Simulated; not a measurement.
# Ba4NiCdAs4, a composed functional: a self-consistent calculation at fixed positions

Program: an electronic-structure code (development build), plane waves with its own PAW datasets. The cell is a crystal's, with a point defect. It was generated, and needn't be a real material.

## Input

Lengths are in Å, energies in eV and positions fractional. Keys for the starting density, mixing and convergence are left out.

```yaml
crystal:
  lattice:
    - [4.549002, 0.127251, 0.080061]
    - [2.033356, -8.333852, 0.33333]
    - [-0.14039, 0.2714, -7.988786]
  atoms:
    - { symbol: Ba, position: [0.290008, 0.381826, 0.375408] }
    - { symbol: Ba, position: [0.731607, 0.590722, 0.913581] }
    - { symbol: Ba, position: [0.418496, 0.072862, 0.705766] }
    - { symbol: Ba, position: [0.535279, 0.928381, 0.218802] }
    - { symbol: Ni, position: [0.139309, 0.811043, 0.591083] }
    - { symbol: Cd, position: [0.897919, 0.164074, 0.071291] }
    - { symbol: As, position: [0.070243, 0.888546, 0.957242] }
    - { symbol: As, position: [0.927252, 0.127995, 0.414018] }
    - { symbol: As, position: [0.334491, 0.341717, 0.989324] }
    - { symbol: As, position: [0.700809, 0.663591, 0.527847] }
kpoints:
  mp_grid: { grid: [4, 2, 3], shift: [0.0, 0.5, 0.0] }
magnetization:
  spin_polarized: false
scf:
  occupations: { method: fermi_dirac }
  lower_state_search: "off"
hamiltonian:
  pseudopotentials: { kind: paw }
  xc: { exchange: pbe, correlation: lda }
basis:
  ecutwfc: 420
```

## Result

- Free energy: -57813.0704 eV per cell, -5781.3070 eV per atom (its zero depends on the PAW datasets)
- Energy extrapolated to zero smearing: -57812.9508 eV per cell
- Valence electrons: 138
- k-points at the start of the run: 12
- Spin: not polarised

Electrons near each atom are the smooth valence density's integral over a sphere (radii in Å: Ba 1.40, Ni 1.38, Cd 1.40, As 1.40). The spheres may overlap, only waves up to 11 Å⁻¹ are summed, and the values aren't ionic charges.

| Atom | Electrons |
|---|---|
| Ba 1 | 7.44 |
| Ba 2 | 7.41 |
| Ba 3 | 7.45 |
| Ba 4 | 7.49 |
| Ni 5 | 17.22 |
| Cd 6 | 18.93 |
| As 7 | 14.23 |
| As 8 | 14.19 |
| As 9 | 14.17 |
| As 10 | 14.01 |

Long-wave Fourier components of the smooth valence density, as its integral over the cell times exp(-iG·r), in electrons:

| h k l | d, Å | Re | Im |
|---|---|---|---|
| 0 1 0 | 8.372 | 23.7 | -2.17 |
| 0 0 1 | 7.970 | 4.65 | -0.63 |
| 0 1 -1 | 5.987 | 25.5 | -20.4 |
| 0 1 1 | 5.580 | -20.2 | -28.2 |
| 1 0 0 | 4.449 | 22.6 | -2.49 |
| 1 1 0 | 4.319 | 23.4 | -2.29 |
| 0 2 0 | 4.186 | -18.1 | -2.66 |
| 0 0 2 | 3.985 | 48.3 | -6.80 |
| 1 0 -1 | 3.916 | -8.02 | -1.12 |
| 1 1 -1 | 3.887 | 7.32 | 11.7 |
| 1 0 1 | 3.854 | 12.9 | -6.42 |
| 0 2 -1 | 3.818 | 12.8 | 18.1 |
| 1 1 1 | 3.714 | 2.19 | 7.02 |
| 0 1 -2 | 3.701 | -14.0 | 10.0 |

This state isn't known to be the ground state.
